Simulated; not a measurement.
# Se8Re4, r2SCAN: a self-consistent calculation at fixed positions

Program: an electronic-structure code (development build), plane waves with its own PAW datasets. The cell is strained, with displaced atoms. It was generated, and needn't be a real material.

## Input

Lengths are in Å, energies in eV and positions fractional. Keys for the starting density, mixing and convergence are left out.

```yaml
crystal:
  lattice:
    - [6.539402, -0.004686, 0.018883]
    - [-3.114687, 5.622165, 0.013989]
    - [-0.188634, -2.012278, 6.242818]
  atoms:
    - { symbol: Se, position: [0.387734, 0.48879, 0.20041] }
    - { symbol: Se, position: [0.673936, 0.529389, 0.777467] }
    - { symbol: Re, position: [0.298691, 0.315699, 0.500093] }
    - { symbol: Re, position: [0.67281, 0.679229, 0.523371] }
    - { symbol: Se, position: [0.400069, 0.012092, 0.240178] }
    - { symbol: Se, position: [0.6051, 0.986743, 0.772528] }
    - { symbol: Se, position: [0.140434, 0.044951, 0.741204] }
    - { symbol: Se, position: [0.854637, 0.021086, 0.297613] }
    - { symbol: Se, position: [0.168798, 0.524615, 0.740318] }
    - { symbol: Se, position: [0.854829, 0.470997, 0.255278] }
    - { symbol: Re, position: [0.301686, 0.686909, 0.48912] }
    - { symbol: Re, position: [0.707286, 0.256212, 0.479163] }
kpoints:
  mp_grid: { grid: [3, 4, 3], shift: [0.5, 0.5, 0.5] }
magnetization:
  spin_polarized: false
scf:
  occupations: { method: methfessel_paxton, width: 0.2674 }
  lower_state_search: "off"
hamiltonian:
  pseudopotentials: { kind: paw }
  xc: r2scan
basis:
  ecutwfc: 500
```

## Result

- Free energy: -87344.1602 eV per cell, -7278.6800 eV per atom (its zero depends on the PAW datasets)
- Energy extrapolated to zero smearing: -87344.1603 eV per cell
- Valence electrons: 188
- k-points at the start of the run: 18
- Spin: not polarised

Electrons near each atom are the smooth valence density's integral over a sphere (radii in Å: Se 1.40, Re 1.40). The spheres may overlap, only waves up to 11 Å⁻¹ are summed, and the values aren't ionic charges.

| Atom | Electrons |
|---|---|
| Se 1 | 15.58 |
| Se 2 | 15.73 |
| Re 3 | 14.44 |
| Re 4 | 14.53 |
| Se 5 | 15.57 |
| Se 6 | 15.34 |
| Se 7 | 15.05 |
| Se 8 | 15.36 |
| Se 9 | 15.78 |
| Se 10 | 15.46 |
| Re 11 | 14.58 |
| Re 12 | 14.59 |

Long-wave Fourier components of the smooth valence density, as its integral over the cell times exp(-iG·r), in electrons:

| h k l | d, Å | Re | Im |
|---|---|---|---|
| 0 0 1 | 6.252 | -47.7 | 0.30 |
| 1 0 0 | 5.630 | -23.4 | 2.18 |
| 1 -1 0 | 5.530 | 2.08 | 9.85 |
| 0 1 0 | 5.356 | -15.3 | -5.53 |
| 0 1 -1 | 4.859 | 17.9 | 2.65 |
| 1 0 -1 | 4.603 | -0.51 | -4.16 |
| 1 -1 1 | 4.466 | -2.84 | 0.56 |
| 1 -1 -1 | 3.880 | -1.67 | -14.7 |
| 1 0 1 | 3.861 | 10.4 | 1.33 |
| 0 1 1 | 3.568 | -3.02 | 1.23 |
| 2 -1 0 | 3.268 | 15.1 | -6.70 |
| 1 1 -1 | 3.200 | -11.6 | 6.17 |
| 1 1 0 | 3.160 | 1.28 | -3.15 |
| 0 1 -2 | 3.146 | -13.9 | -8.40 |

This state isn't known to be the ground state.
